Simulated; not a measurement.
# Cd3AuO6K4, PBEsol: a self-consistent calculation at fixed positions

Program: an electronic-structure code (development build), plane waves with its own PAW datasets. The cell is a crystal's, with a point defect. It was generated, and needn't be a real material.

## Input

Lengths are in Å, energies in eV and positions fractional. Keys for the starting density, mixing and convergence are left out.

```yaml
crystal:
  lattice:
    - [6.560895, -0.151289, -0.185647]
    - [-0.158504, 6.840106, -0.361912]
    - [-3.123103, -0.250588, 6.023191]
  atoms:
    - { symbol: Cd, position: [0.364672, 0.12836, 0.063706] }
    - { symbol: Cd, position: [0.673331, 0.63563, 0.429659] }
    - { symbol: Cd, position: [0.690954, 0.893988, 0.941869] }
    - { symbol: Au, position: [0.354871, 0.359626, 0.576887] }
    - { symbol: O, position: [0.403109, 0.361922, 0.263716] }
    - { symbol: O, position: [0.611588, 0.916842, 0.245483] }
    - { symbol: O, position: [0.566761, 0.610028, 0.719088] }
    - { symbol: O, position: [0.391671, 0.102562, 0.753221] }
    - { symbol: K, position: [0.178952, 0.854356, 0.412781] }
    - { symbol: K, position: [0.81767, 0.334812, 0.092812] }
    - { symbol: K, position: [0.829139, 0.124433, 0.58601] }
    - { symbol: K, position: [0.205212, 0.664853, 0.936669] }
    - { symbol: O, position: [0.97853, 0.018366, 0.959791] }
    - { symbol: O, position: [0.012076, 0.465544, 0.518866] }
kpoints:
  mp_grid: { grid: [3, 3, 3], shift: [0.5, 0.0, 0.5] }
magnetization:
  spin_polarized: false
scf:
  occupations: { method: methfessel_paxton, width: 0.2347 }
  lower_state_search: "off"
hamiltonian:
  pseudopotentials: { kind: paw }
  xc: pbesol
basis:
  ecutwfc: 420
```

## Result

- Free energy: -46984.0704 eV per cell, -3356.0050 eV per atom (its zero depends on the PAW datasets)
- Energy extrapolated to zero smearing: -46984.0630 eV per cell
- Valence electrons: 151
- k-points at the start of the run: 14
- Spin: not polarised

Electrons near each atom are the smooth valence density's integral over a sphere (radii in Å: Cd 1.40, Au 1.40, O 0.95, K 1.40). The spheres may overlap, only waves up to 11 Å⁻¹ are summed, and the values aren't ionic charges.

| Atom | Electrons |
|---|---|
| Cd 1 | 19.03 |
| Cd 2 | 18.63 |
| Cd 3 | 18.92 |
| Au 4 | 17.86 |
| O 5 | 5.56 |
| O 6 | 5.53 |
| O 7 | 5.53 |
| O 8 | 5.53 |
| K 9 | 7.86 |
| K 10 | 7.89 |
| K 11 | 7.97 |
| K 12 | 7.86 |
| O 13 | 5.59 |
| O 14 | 5.46 |

Long-wave Fourier components of the smooth valence density, as its integral over the cell times exp(-iG·r), in electrons:

| h k l | d, Å | Re | Im |
|---|---|---|---|
| 0 1 0 | 6.804 | 8.01 | -4.06 |
| 0 0 1 | 5.907 | 1.02 | 0.33 |
| 1 0 -1 | 5.747 | -3.64 | -1.22 |
| 1 0 0 | 5.721 | -31.6 | 4.81 |
| 0 1 -1 | 4.721 | 38.7 | -2.99 |
| 1 -1 0 | 4.591 | 26.7 | 0.28 |
| 1 1 -1 | 4.420 | -1.75 | 4.30 |
| 1 -1 -1 | 4.362 | -6.07 | -1.27 |
| 0 1 1 | 4.239 | 39.4 | -1.03 |
| 1 1 0 | 4.194 | -25.8 | 7.32 |
| 0 2 0 | 3.402 | 4.68 | -1.78 |
| 1 0 -2 | 3.384 | 26.1 | -1.51 |
| 1 0 1 | 3.368 | 1.35 | 2.07 |
| 2 0 -1 | 3.279 | 0.57 | 3.62 |

This state isn't known to be the ground state.
